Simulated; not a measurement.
# TiPd5, PBE: a self-consistent calculation at fixed positions

Program: an electronic-structure code (development build), plane waves with its own PAW datasets. The cell is a known structure type with other elements put in, then strained and with its atoms displaced. It was generated, and needn't be a real material.

## Input

Lengths are in Å, energies in eV and positions fractional. Keys for the starting density, mixing and convergence are left out.

```yaml
crystal:
  lattice:
    - [2.404723, 4.321955, -0.028243]
    - [-2.404701, 4.321942, 0.001548]
    - [-0.024449, -0.012649, 4.040092]
  atoms:
    - { symbol: Ti, position: [0.02194, 0.01692, 0.030905] }
    - { symbol: Pd, position: [0.506306, 0.474028, 0.48789] }
    - { symbol: Pd, position: [0.50493, 0.004119, 0.519185] }
    - { symbol: Pd, position: [0.984582, 0.523871, 0.498169] }
    - { symbol: Pd, position: [0.336399, 0.338617, 0.002678] }
    - { symbol: Pd, position: [0.689, 0.66167, 0.006501] }
kpoints:
  mp_grid: { grid: [4, 4, 5], shift: [0.5, 0.5, 0.5] }
magnetization:
  spin_polarized: false
scf:
  occupations: { method: fermi_dirac }
  lower_state_search: "off"
hamiltonian:
  pseudopotentials: { kind: paw }
  xc: pbe
basis:
  ecutwfc: 420
```

## Result

- Free energy: -37360.6255 eV per cell, -6226.7709 eV per atom (its zero depends on the PAW datasets)
- Energy extrapolated to zero smearing: -37360.5210 eV per cell
- Valence electrons: 102
- k-points at the start of the run: 40
- Spin: not polarised

Electrons near each atom are the smooth valence density's integral over a sphere (radii in Å: Ti 1.40, Pd 1.40). The spheres may overlap, only waves up to 11 Å⁻¹ are summed, and the values aren't ionic charges.

| Atom | Electrons |
|---|---|
| Ti 1 | 10.61 |
| Pd 2 | 18.01 |
| Pd 3 | 18.12 |
| Pd 4 | 18.16 |
| Pd 5 | 17.98 |
| Pd 6 | 17.97 |

Long-wave Fourier components of the smooth valence density, as its integral over the cell times exp(-iG·r), in electrons:

| h k l | d, Å | Re | Im |
|---|---|---|---|
| 1 1 0 | 4.322 | -20.7 | 2.36 |
| 0 1 0 | 4.203 | -20.0 | -1.51 |
| 1 0 0 | 4.202 | -18.1 | 2.16 |
| 0 0 1 | 4.040 | -5.22 | -2.06 |
| 1 1 -1 | 2.961 | 6.78 | -0.31 |
| 1 1 1 | 2.942 | 5.73 | -6.47 |
| 1 0 -1 | 2.933 | 7.95 | -0.34 |
| 0 1 1 | 2.924 | 6.01 | 1.04 |
| 0 1 -1 | 2.901 | 5.97 | -1.64 |
| 1 0 1 | 2.893 | 8.03 | -3.74 |
| 1 2 0 | 2.472 | 15.4 | -7.56 |
| 2 1 0 | 2.472 | 14.9 | -7.45 |
| 1 -1 0 | 2.405 | 15.1 | -5.82 |
| 2 2 0 | 2.161 | 21.6 | -1.05 |

This state isn't known to be the ground state.
